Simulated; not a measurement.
# HoNa7Cl8, PBE +U: a self-consistent calculation at fixed positions

Program: an electronic-structure code (development build), plane waves with its own PAW datasets. The cell is a crystal's, with a point defect. It was generated, and needn't be a real material.

## Input

Lengths are in Å, energies in eV and positions fractional. Keys for the starting density, mixing and convergence are left out.

```yaml
crystal:
  lattice:
    - [0.0, 5.72069869, 5.72069869]
    - [5.72069869, 0.0, 5.72069869]
    - [5.72069869, 5.72069869, 0.0]
  atoms:
    - { symbol: Ho, position: [0.0, 0.0, 0.0], spin: 4.0 }
    - { symbol: Na, position: [0.0, 0.0, 0.5] }
    - { symbol: Na, position: [0.0, 0.5, 0.0] }
    - { symbol: Na, position: [0.0, 0.5, 0.5] }
    - { symbol: Na, position: [0.5, 0.0, 0.0] }
    - { symbol: Na, position: [0.5, 0.0, 0.5] }
    - { symbol: Na, position: [0.5, 0.5, 0.0] }
    - { symbol: Na, position: [0.5, 0.5, 0.5] }
    - { symbol: Cl, position: [0.25, 0.25, 0.25] }
    - { symbol: Cl, position: [0.255096752, 0.255096752, 0.744903248] }
    - { symbol: Cl, position: [0.255096752, 0.744903248, 0.255096752] }
    - { symbol: Cl, position: [0.255096752, 0.744903248, 0.744903248] }
    - { symbol: Cl, position: [0.744903248, 0.255096752, 0.255096752] }
    - { symbol: Cl, position: [0.744903248, 0.255096752, 0.744903248] }
    - { symbol: Cl, position: [0.744903248, 0.744903248, 0.255096752] }
    - { symbol: Cl, position: [0.75, 0.75, 0.75] }
kpoints:
  mp_grid: { grid: [3, 3, 3], shift: [0.0, 0.0, 0.0] }
magnetization:
  spin_polarized: true
scf:
  occupations: { method: fermi_dirac }
hamiltonian:
  pseudopotentials: { kind: paw }
  xc: pbe
  hubbard:
    projectors: all-electron-ortho-atomic
    sites: [{ species: Ho, l: f, u_eff: 3.82 }]
basis:
  ecutwfc: 420
total_charge: 2
```

## Result

- Free energy: -30398.6078 eV per cell, -1899.9130 eV per atom (its zero depends on the PAW datasets)
- Energy extrapolated to zero smearing: -30398.5837 eV per cell
- Valence electrons: 138
- k-points at the start of the run: 14 (the crystal's symmetry wasn't imposed)
- Spin: collinear
- Total spin moment of the cell: about 3.9 μB

Electrons near each atom are the smooth valence density's integral over a sphere (radii in Å: Ho 1.40, Na 1.40, Cl 1.28). The spheres may overlap, only waves up to 11 Å⁻¹ are summed, and the values aren't ionic charges. The spin moments are the program's own, from other spheres that don't overlap.

| Atom | Electrons | Spin moment, μB |
|---|---|---|
| Ho 1 | 18.38 | 3.93 |
| Na 2 | 8.21 | 0.00 |
| Na 3 | 8.21 | 0.00 |
| Na 4 | 8.21 | 0.00 |
| Na 5 | 8.21 | 0.00 |
| Na 6 | 8.21 | 0.00 |
| Na 7 | 8.21 | 0.00 |
| Na 8 | 8.22 | 0.00 |
| Cl 9 | 6.19 | 0.00 |
| Cl 10 | 6.19 | 0.00 |
| Cl 11 | 6.19 | 0.00 |
| Cl 12 | 6.19 | 0.00 |
| Cl 13 | 6.19 | 0.00 |
| Cl 14 | 6.19 | 0.00 |
| Cl 15 | 6.19 | 0.00 |
| Cl 16 | 6.19 | 0.00 |

Eigenvalues of the Hubbard occupation matrices (spin up; spin down):

- Ho 1 4f: 1.00 1.00 1.00 1.00 1.00 1.00 1.00; 0.00 0.02 0.02 0.06 1.00 1.00 1.00

Long-wave Fourier components of the smooth valence density, as its integral over the cell times exp(-iG·r), in electrons:

| h k l | d, Å | Re | Im |
|---|---|---|---|
| 0 0 1 | 6.606 | 9.01 | 0.00 |
| 0 1 0 | 6.606 | 9.01 | 0.00 |
| 1 0 0 | 6.606 | 9.01 | 0.00 |
| 1 1 1 | 6.606 | 9.01 | 0.00 |
| 0 1 1 | 5.721 | 9.48 | 0.00 |
| 1 0 1 | 5.721 | 9.48 | 0.00 |
| 1 1 0 | 5.721 | 9.48 | 0.00 |
| 0 1 -1 | 4.045 | 8.40 | 0.00 |
| 1 0 -1 | 4.045 | 8.40 | 0.00 |
| 1 1 2 | 4.045 | 8.40 | 0.00 |
| 1 -1 0 | 4.045 | 8.40 | 0.00 |
| 1 2 1 | 4.045 | 8.40 | 0.00 |
| 2 1 1 | 4.045 | 8.40 | 0.00 |
| 0 1 2 | 3.450 | 7.75 | 0.00 |

This state isn't known to be the ground state. An open f shell has many self-consistent states, and a run often ends in a higher one.
